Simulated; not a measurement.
# Tb2O4, r2SCAN: a self-consistent calculation at fixed positions

Program: an electronic-structure code (development build), plane waves with its own PAW datasets. The cell is a known structure type with other elements put in, at an estimated volume. It was generated, and needn't be a real material.

## Input

Lengths are in Å, energies in eV and positions fractional. Keys for the starting density, mixing and convergence are left out.

```yaml
crystal:
  lattice:
    - [2.5507154, 2.5507154, 0.0]
    - [-2.5507154, 2.5507154, 0.0]
    - [0.0, 0.0, 5.10143081]
  atoms:
    - { symbol: Tb, position: [0.0, 0.0, 0.0], spin: 7.0 }
    - { symbol: Tb, position: [0.5, 0.5, 0.5], spin: -7.0 }
    - { symbol: O, position: [0.5, 0.0, 0.25] }
    - { symbol: O, position: [0.0, 0.5, 0.75] }
    - { symbol: O, position: [0.5, 0.0, 0.75] }
    - { symbol: O, position: [0.0, 0.5, 0.25] }
kpoints:
  mp_grid: { grid: [5, 5, 4], shift: [0.0, 0.0, 0.5] }
magnetization:
  spin_polarized: true
scf:
  occupations: { method: gaussian, width: 0.031 }
hamiltonian:
  pseudopotentials: { kind: paw }
  xc: r2scan
basis:
  ecutwfc: 500
```

## Result

- Free energy: -22197.6315 eV per cell, -3699.6052 eV per atom (its zero depends on the PAW datasets)
- Energy extrapolated to zero smearing: -22197.6315 eV per cell
- Valence electrons: 62
- k-points at the start of the run: 12
- Spin: collinear
- Total spin moment of the cell: about 0.0 μB

Electrons near each atom are the smooth valence density's integral over a sphere (radii in Å: Tb 1.40, O 0.95). The spheres may overlap, only waves up to 11 Å⁻¹ are summed, and the values aren't ionic charges. The spin moments are the program's own, from other spheres that don't overlap.

| Atom | Electrons | Spin moment, μB |
|---|---|---|
| Tb 1 | 17.06 | 6.42 |
| Tb 2 | 17.06 | -6.42 |
| O 3 | 5.82 | 0.00 |
| O 4 | 5.82 | 0.00 |
| O 5 | 5.82 | 0.00 |
| O 6 | 5.82 | 0.00 |

Long-wave Fourier components of the smooth valence density, as its integral over the cell times exp(-iG·r), in electrons:

| h k l | d, Å | Re | Im |
|---|---|---|---|
| 0 1 1 | 2.945 | 22.5 | 0.00 |
| 0 1 -1 | 2.945 | 22.5 | 0.00 |
| 1 0 1 | 2.945 | 22.5 | 0.00 |
| 1 0 -1 | 2.945 | 22.5 | 0.00 |
| 0 0 2 | 2.551 | 3.52 | 0.00 |
| 1 1 0 | 2.551 | 3.52 | 0.00 |
| 1 -1 0 | 2.551 | 3.52 | 0.00 |
| 1 1 2 | 1.804 | 23.2 | 0.00 |
| 1 1 -2 | 1.804 | 23.2 | 0.00 |
| 1 -1 2 | 1.804 | 23.2 | 0.00 |
| 1 -1 -2 | 1.804 | 23.2 | 0.00 |
| 0 2 0 | 1.804 | 23.2 | 0.00 |
| 2 0 0 | 1.804 | 23.2 | 0.00 |
| 0 1 3 | 1.538 | 9.42 | 0.00 |

This state isn't known to be the ground state. An open f shell has many self-consistent states, and a run often ends in a higher one.
